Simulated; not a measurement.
# Sm4P4, r2SCAN: a self-consistent calculation at fixed positions

Program: an electronic-structure code (development build), plane waves with its own PAW datasets. The cell is disordered. It was generated, and needn't be a real material. It carries a charge of +2 e.

## Input

Lengths are in Å, energies in eV and positions fractional. Keys for the starting density, mixing and convergence are left out.

```yaml
crystal:
  lattice:
    - [5.874042, -0.307777, -0.552051]
    - [-1.359972, 6.33837, 0.127499]
    - [-0.308223, 0.299942, 5.848618]
  atoms:
    - { symbol: Sm, position: [0.699732, 0.362053, 0.898611] }
    - { symbol: Sm, position: [0.910762, 0.21386, 0.441744] }
    - { symbol: Sm, position: [0.058529, 0.744784, 0.569321] }
    - { symbol: Sm, position: [0.470384, 0.514758, 0.352243] }
    - { symbol: P, position: [0.232502, 0.429893, 0.874119] }
    - { symbol: P, position: [0.283847, 0.115479, 0.109005] }
    - { symbol: P, position: [0.556135, 0.794226, 0.744281] }
    - { symbol: P, position: [0.580813, 0.93024, 0.111553] }
kpoints:
  mp_grid: { grid: [3, 3, 3], shift: [0.5, 0.5, 0.0] }
magnetization:
  spin_polarized: false
scf:
  occupations: { method: fermi_dirac }
  lower_state_search: standard
hamiltonian:
  pseudopotentials: { kind: paw }
  xc: r2scan
total_charge: 2
basis:
  ecutwfc: 500
```

## Result

- Free energy: -36073.0115 eV per cell, -4509.1264 eV per atom (its zero depends on the PAW datasets)
- Energy extrapolated to zero smearing: -36072.7514 eV per cell
- Valence electrons: 82
- k-points at the start of the run: 14
- Spin: not polarised

Electrons near each atom are the smooth valence density's integral over a sphere (radii in Å: Sm 1.40, P 1.39). The spheres may overlap, only waves up to 11 Å⁻¹ are summed, and the values aren't ionic charges.

| Atom | Electrons |
|---|---|
| Sm 1 | 13.66 |
| Sm 2 | 13.63 |
| Sm 3 | 13.60 |
| Sm 4 | 13.66 |
| P 5 | 4.40 |
| P 6 | 4.31 |
| P 7 | 4.31 |
| P 8 | 4.40 |

Long-wave Fourier components of the smooth valence density, as the integral over the cell of the density times exp(-iG·r), in electrons:

| h k l | d, Å | Re | Im |
|---|---|---|---|
| 0 1 0 | 6.253 | -15.5 | -7.49 |
| 0 0 1 | 5.794 | -12.9 | -0.21 |
| 1 0 0 | 5.653 | -1.00 | 7.90 |
| 1 -1 0 | 4.847 | -2.35 | -0.26 |
| 0 1 1 | 4.346 | -4.49 | -10.1 |
| 1 0 -1 | 4.343 | -13.0 | -2.87 |
| 0 1 -1 | 4.160 | 5.92 | -8.23 |
| 1 -1 -1 | 4.021 | -14.1 | 3.12 |
| 1 0 1 | 3.803 | -19.1 | 11.3 |
| 1 1 0 | 3.748 | 23.2 | -1.74 |
| 1 -1 1 | 3.474 | 7.40 | -17.7 |
| 1 1 -1 | 3.239 | -7.37 | -1.29 |
| 0 2 0 | 3.126 | -8.46 | 4.82 |
| 1 -2 0 | 3.086 | -14.2 | 1.28 |

This state isn't known to be the ground state. Spin polarisation was switched off, and a magnetic state may lie much lower.
